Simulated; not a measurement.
# Zn2O2, PBE: a self-consistent calculation at fixed positions

Program: an electronic-structure code (development build), plane waves with its own PAW datasets. The cell is strained, with displaced atoms. It was generated, and needn't be a real material.

## Input

Lengths are in Å, energies in eV and positions fractional. Keys for the starting density, mixing and convergence are left out.

```yaml
crystal:
  lattice:
    - [3.097961, 0.100011, 0.075872]
    - [-1.462368, 2.682085, -0.139054]
    - [0.121359, -0.186764, 4.969078]
  atoms:
    - { symbol: Zn, position: [0.326569, 0.676322, 0.974546] }
    - { symbol: Zn, position: [0.658656, 0.33419, 0.499837] }
    - { symbol: O, position: [0.30433, 0.637438, 0.398482] }
    - { symbol: O, position: [0.711482, 0.392271, 0.862455] }
kpoints:
  mp_grid: { grid: [6, 7, 4], shift: [0.5, 0.5, 0.5] }
magnetization:
  spin_polarized: false
scf:
  occupations: { method: fermi_dirac }
  lower_state_search: "off"
hamiltonian:
  pseudopotentials: { kind: paw }
  xc: pbe
basis:
  ecutwfc: 420
```

## Result

- Free energy: -7772.4963 eV per cell, -1943.1241 eV per atom (its zero depends on the PAW datasets)
- Energy extrapolated to zero smearing: -7772.4963 eV per cell
- Valence electrons: 36
- k-points at the start of the run: 84
- Spin: not polarised

Electrons near each atom are the smooth valence density's integral over a sphere (radii in Å: Zn 1.40, O 0.95). The spheres may overlap, only waves up to 11 Å⁻¹ are summed, and the values aren't ionic charges.

| Atom | Electrons |
|---|---|
| Zn 1 | 12.32 |
| Zn 2 | 12.77 |
| O 3 | 5.79 |
| O 4 | 5.87 |

Long-wave Fourier components of the smooth valence density, as its integral over the cell times exp(-iG·r), in electrons:

| h k l | d, Å | Re | Im |
|---|---|---|---|
| 0 0 1 | 4.954 | -1.01 | 2.50 |
| 1 0 0 | 2.768 | -10.6 | -0.24 |
| 0 1 0 | 2.722 | -13.7 | 0.81 |
| 1 -1 0 | 2.614 | -11.9 | -0.82 |
| 0 0 2 | 2.477 | 15.2 | 9.97 |
| 0 1 -1 | 2.467 | -1.99 | 10.5 |
| 1 0 1 | 2.424 | -2.85 | -7.93 |
| 1 0 -1 | 2.408 | 4.95 | -6.94 |
| 1 -1 1 | 2.393 | 3.12 | 6.85 |
| 0 1 1 | 2.312 | 2.84 | 7.62 |
| 1 -1 -1 | 2.238 | -3.77 | 8.16 |
| 0 1 -2 | 1.906 | -3.91 | 5.61 |
| 1 -1 2 | 1.875 | -7.74 | -3.26 |
| 1 0 2 | 1.853 | -4.61 | -3.56 |

This state isn't known to be the ground state.
